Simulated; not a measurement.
# P2SrNi2, a composed functional: a self-consistent calculation at fixed positions

Program: an electronic-structure code (development build), plane waves with its own PAW datasets. The cell is a crystal's, with a point defect. It was generated, and needn't be a real material.

## Input

Lengths are in Å, energies in eV and positions fractional. Keys for the starting density, mixing and convergence are left out.

```yaml
crystal:
  lattice:
    - [-0.053384, 4.144881, 0.052286]
    - [4.070298, -0.053384, -0.049548]
    - [2.068008, 1.982907, -4.97662]
  atoms:
    - { symbol: P, position: [0.390133, 0.376855, 0.24486] }
    - { symbol: P, position: [0.626894, 0.634221, 0.75146] }
    - { symbol: Sr, position: [0.999716, 0.004013, 0.004083] }
    - { symbol: Ni, position: [0.752556, 0.256584, 0.492072] }
    - { symbol: Ni, position: [0.250776, 0.743085, 0.501604] }
kpoints:
  mp_grid: { grid: [5, 5, 4], shift: [0.5, 0.5, 0.0] }
magnetization:
  spin_polarized: false
scf:
  occupations: { method: fermi_dirac, width: 0.0157 }
  lower_state_search: "off"
hamiltonian:
  pseudopotentials: { kind: paw }
  xc: { exchange: rpw86, correlation: pbe }
basis:
  ecutwfc: 420
```

## Result

- Free energy: -16856.6637 eV per cell, -3371.3327 eV per atom (its zero depends on the PAW datasets)
- Energy extrapolated to zero smearing: -16856.6627 eV per cell
- Valence electrons: 56
- k-points at the start of the run: 51
- Spin: not polarised

Electrons near each atom are the smooth valence density's integral over a sphere (radii in Å: P 1.39, Sr 1.40, Ni 1.38). The spheres may overlap, only waves up to 11 Å⁻¹ are summed, and the values aren't ionic charges.

| Atom | Electrons |
|---|---|
| P 1 | 4.69 |
| P 2 | 4.67 |
| Sr 3 | 8.15 |
| Ni 4 | 17.68 |
| Ni 5 | 17.67 |

Long-wave Fourier components of the smooth valence density, as the integral over the cell of the density times exp(-iG·r), in electrons:

| h k l | d, Å | Re | Im |
|---|---|---|---|
| 0 0 1 | 4.976 | -24.9 | -0.83 |
| 1 0 0 | 3.859 | 2.18 | 0.23 |
| 0 1 1 | 3.797 | 2.37 | -0.20 |
| 1 0 1 | 3.792 | 2.98 | 0.02 |
| 0 1 0 | 3.735 | 0.98 | -0.03 |
| 1 -1 0 | 2.941 | -19.1 | 0.37 |
| 1 1 1 | 2.866 | -19.2 | -0.75 |
| 1 0 -1 | 2.621 | 4.64 | 0.02 |
| 0 1 2 | 2.601 | 5.88 | -0.29 |
| 1 -1 -1 | 2.571 | 29.1 | -0.60 |
| 1 0 2 | 2.559 | 4.00 | -0.27 |
| 0 1 -1 | 2.542 | 7.10 | -0.11 |
| 1 -1 1 | 2.494 | 28.1 | 0.21 |
| 0 0 2 | 2.488 | 25.8 | 0.74 |

This state isn't known to be the ground state. Spin polarisation was switched off, and a magnetic state may lie much lower.
